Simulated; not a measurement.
# Sc8O8, r2SCAN: a self-consistent calculation at fixed positions

Program: an electronic-structure code (development build), plane waves with its own PAW datasets. The cell is a slab in vacuum. It was generated, and needn't be a real material.

## Input

Lengths are in Å, energies in eV and positions fractional. Keys for the starting density, mixing and convergence are left out.

```yaml
crystal:
  lattice:
    - [3.563827, 0.0, 0.0]
    - [0.026526, 5.663962, 0.0]
    - [0.0, 0.0, 26.75716897]
  atoms:
    - { symbol: Sc, position: [0.979792, 0.728248, 0.46657024] }
    - { symbol: Sc, position: [0.938293, 0.386049, 0.68232813] }
    - { symbol: Sc, position: [0.511986, 0.222141, 0.47171647] }
    - { symbol: Sc, position: [0.448872, 0.902257, 0.68014049] }
    - { symbol: Sc, position: [0.972301, 0.388875, 0.35864499] }
    - { symbol: Sc, position: [0.981399, 0.051724, 0.57349166] }
    - { symbol: Sc, position: [0.502227, 0.855105, 0.36320638] }
    - { symbol: Sc, position: [0.504661, 0.543328, 0.57966819] }
    - { symbol: O, position: [0.342844, 0.181101, 0.31767187] }
    - { symbol: O, position: [0.345721, 0.846956, 0.53490641] }
    - { symbol: O, position: [0.88776, 0.095671, 0.40040231] }
    - { symbol: O, position: [0.854975, 0.735963, 0.62307593] }
    - { symbol: O, position: [0.651541, 0.591695, 0.40573025] }
    - { symbol: O, position: [0.653602, 0.23835, 0.61946016] }
    - { symbol: O, position: [0.126136, 0.68173, 0.31967956] }
    - { symbol: O, position: [0.152037, 0.328017, 0.53339183] }
kpoints:
  mp_grid: { grid: [5, 3, 1], shift: [0.0, 0.0, 0.0] }
magnetization:
  spin_polarized: false
scf:
  occupations: { method: fermi_dirac }
  lower_state_search: "off"
hamiltonian:
  pseudopotentials: { kind: paw }
  xc: r2scan
efield:
  axis: 3
  dipole_correction: true
  amplitude: -0.131
basis:
  ecutwfc: 500
```

## Result

- Free energy: -21689.6448 eV per cell, -1355.6028 eV per atom (its zero depends on the PAW datasets)
- Energy extrapolated to zero smearing: -21689.4729 eV per cell
- Valence electrons: 136
- k-points at the start of the run: 8
- Spin: not polarised

Electrons near each atom are the smooth valence density's integral over a sphere (radii in Å: Sc 1.40, O 0.95). The spheres may overlap, only waves up to 11 Å⁻¹ are summed, and the values aren't ionic charges.

| Atom | Electrons |
|---|---|
| Sc 1 | 9.46 |
| Sc 2 | 9.41 |
| Sc 3 | 9.43 |
| Sc 4 | 9.32 |
| Sc 5 | 9.95 |
| Sc 6 | 10.06 |
| Sc 7 | 9.84 |
| Sc 8 | 9.84 |
| O 9 | 5.52 |
| O 10 | 5.69 |
| O 11 | 5.65 |
| O 12 | 5.69 |
| O 13 | 5.76 |
| O 14 | 5.75 |
| O 15 | 5.61 |
| O 16 | 5.72 |

Long-wave Fourier components of the smooth valence density, as its integral over the cell times exp(-iG·r), in electrons:

| h k l | d, Å | Re | Im |
|---|---|---|---|
| 0 0 1 | 26.757 | -98.8 | 2.02 |
| 0 0 2 | 13.379 | 21.7 | -1.35 |
| 0 0 3 | 8.919 | 30.0 | 1.31 |
| 0 0 4 | 6.689 | -27.9 | -5.91 |
| 0 1 0 | 5.664 | -0.04 | -0.32 |
| 0 1 1 | 5.541 | 1.37 | 1.34 |
| 0 1 -1 | 5.541 | -2.08 | -1.05 |
| 0 0 5 | 5.351 | -0.85 | 11.8 |
| 0 1 2 | 5.216 | -1.20 | -1.62 |
| 0 1 -2 | 5.216 | 3.78 | 1.19 |
| 0 1 3 | 4.781 | 0.13 | 1.87 |
| 0 1 -3 | 4.781 | -4.34 | 0.66 |
| 0 0 6 | 4.460 | 14.4 | -11.1 |
| 0 1 4 | 4.323 | 0.53 | -2.44 |

This state isn't known to be the ground state.
